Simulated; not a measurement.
# ZrOs, PBE with spin-orbit coupling: a self-consistent calculation at fixed positions

Program: an electronic-structure code (development build), plane waves with its own PAW datasets. The cell matches entry 1523503 of the Crystallography Open Database, at 1.030 times its volume per atom.

## Input

Lengths are in Å, energies in eV and positions fractional. Keys for the starting density, mixing and convergence are left out.

```yaml
crystal:
  lattice:
    - [3.295717, 0.0, 0.0]
    - [0.0, 3.295717, 0.0]
    - [0.0, 0.0, 3.295717]
  atoms:
    - { symbol: Zr, position: [0.5, 0.5, 0.5] }
    - { symbol: Os, position: [0.0, 0.0, 0.0] }
kpoints:
  mp_grid: { grid: [6, 6, 6], shift: [0.0, 0.0, 0.0] }
magnetization:
  noncollinear: true
  spin_orbit: true
scf:
  occupations: { method: fermi_dirac, width: 0.0925 }
hamiltonian:
  pseudopotentials: { kind: paw_fr }
  xc: pbe
basis:
  ecutwfc: 420
```

## Result

- Free energy: -15599.5500 eV per cell, -7799.7750 eV per atom (its zero depends on the PAW datasets)
- Energy extrapolated to zero smearing: -15599.5405 eV per cell
- Valence electrons: 28
- k-points at the start of the run: 20
- Spin: spinor wavefunctions, with every site's spin moment under 0.01 μB

Electrons near each atom are the smooth valence density's integral over a sphere (radii in Å: Zr 1.40, Os 1.40). The spheres may overlap, only waves up to 11 Å⁻¹ are summed, and the values aren't ionic charges.

| Atom | Electrons |
|---|---|
| Zr 1 | 10.21 |
| Os 2 | 14.82 |

Long-wave Fourier components of the smooth valence density, as its integral over the cell times exp(-iG·r), in electrons:

| h k l | d, Å | Re | Im |
|---|---|---|---|
| 0 0 1 | 3.296 | 3.37 | 0.00 |
| 0 1 0 | 3.296 | 3.37 | 0.00 |
| 1 0 0 | 3.296 | 3.37 | 0.00 |
| 0 1 1 | 2.330 | 10.7 | 0.00 |
| 0 1 -1 | 2.330 | 10.7 | 0.00 |
| 1 0 1 | 2.330 | 10.7 | 0.00 |
| 1 0 -1 | 2.330 | 10.7 | 0.00 |
| 1 1 0 | 2.330 | 10.7 | 0.00 |
| 1 -1 0 | 2.330 | 10.7 | 0.00 |
| 1 1 1 | 1.903 | 1.71 | 0.00 |
| 1 1 -1 | 1.903 | 1.71 | 0.00 |
| 1 -1 1 | 1.903 | 1.71 | 0.00 |
| 1 -1 -1 | 1.903 | 1.71 | 0.00 |
| 0 0 2 | 1.648 | 5.21 | 0.00 |

This state isn't known to be the ground state.
